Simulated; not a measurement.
# Pt2Ge4, PBE: a self-consistent calculation at fixed positions

Program: an electronic-structure code (development build), plane waves with its own PAW datasets. The cell matches entry 1539277 of the Crystallography Open Database, at 0.985 times its volume per atom.

## Input

Lengths are in Å, energies in eV and positions fractional. Keys for the starting density, mixing and convergence are left out.

```yaml
crystal:
  lattice:
    - [6.165394, 0.0, 0.0]
    - [0.0, 5.749526, 0.0]
    - [0.0, 0.0, 2.899138]
  atoms:
    - { symbol: Pt, position: [0.0, 0.0, 0.0] }
    - { symbol: Pt, position: [0.5, 0.5, 0.5] }
    - { symbol: Ge, position: [0.625, 0.17, 0.0] }
    - { symbol: Ge, position: [0.375, 0.83, 0.0] }
    - { symbol: Ge, position: [0.125, 0.33, 0.5] }
    - { symbol: Ge, position: [0.875, 0.67, 0.5] }
kpoints:
  mp_grid: { grid: [3, 3, 6], shift: [0.0, 0.0, 0.0] }
magnetization:
  spin_polarized: false
scf:
  occupations: { method: gaussian, width: 0.0436 }
  lower_state_search: "off"
hamiltonian:
  pseudopotentials: { kind: paw }
  xc: pbe
basis:
  ecutwfc: 420
```

## Result

- Free energy: -42227.9063 eV per cell, -7037.9844 eV per atom (its zero depends on the PAW datasets)
- Energy extrapolated to zero smearing: -42227.9063 eV per cell
- Valence electrons: 92
- k-points at the start of the run: 16
- Spin: not polarised

Electrons near each atom are the smooth valence density's integral over a sphere (radii in Å: Pt 1.40, Ge 1.40). The spheres may overlap, only waves up to 11 Å⁻¹ are summed, and the values aren't ionic charges.

| Atom | Electrons |
|---|---|
| Pt 1 | 17.33 |
| Pt 2 | 17.33 |
| Ge 3 | 13.13 |
| Ge 4 | 13.13 |
| Ge 5 | 13.13 |
| Ge 6 | 13.13 |

Long-wave Fourier components of the smooth valence density, as its integral over the cell times exp(-iG·r), in electrons:

| h k l | d, Å | Re | Im |
|---|---|---|---|
| 1 1 0 | 4.205 | 12.1 | 0.00 |
| 1 -1 0 | 4.205 | 12.1 | 0.00 |
| 2 0 0 | 3.083 | 22.2 | 0.00 |
| 0 2 0 | 2.875 | 0.75 | 0.00 |
| 2 1 0 | 2.717 | -31.7 | 0.00 |
| 2 -1 0 | 2.717 | 31.7 | 0.00 |
| 1 0 1 | 2.624 | -6.31 | 0.00 |
| 1 0 -1 | 2.624 | -6.31 | 0.00 |
| 1 2 0 | 2.606 | 21.1 | 0.00 |
| 1 -2 0 | 2.606 | -21.1 | 0.00 |
| 0 1 1 | 2.589 | 35.7 | 0.00 |
| 0 1 -1 | 2.589 | 35.7 | 0.00 |
| 1 1 1 | 2.387 | 20.6 | 0.00 |
| 1 1 -1 | 2.387 | 20.6 | 0.00 |

This state isn't known to be the ground state.
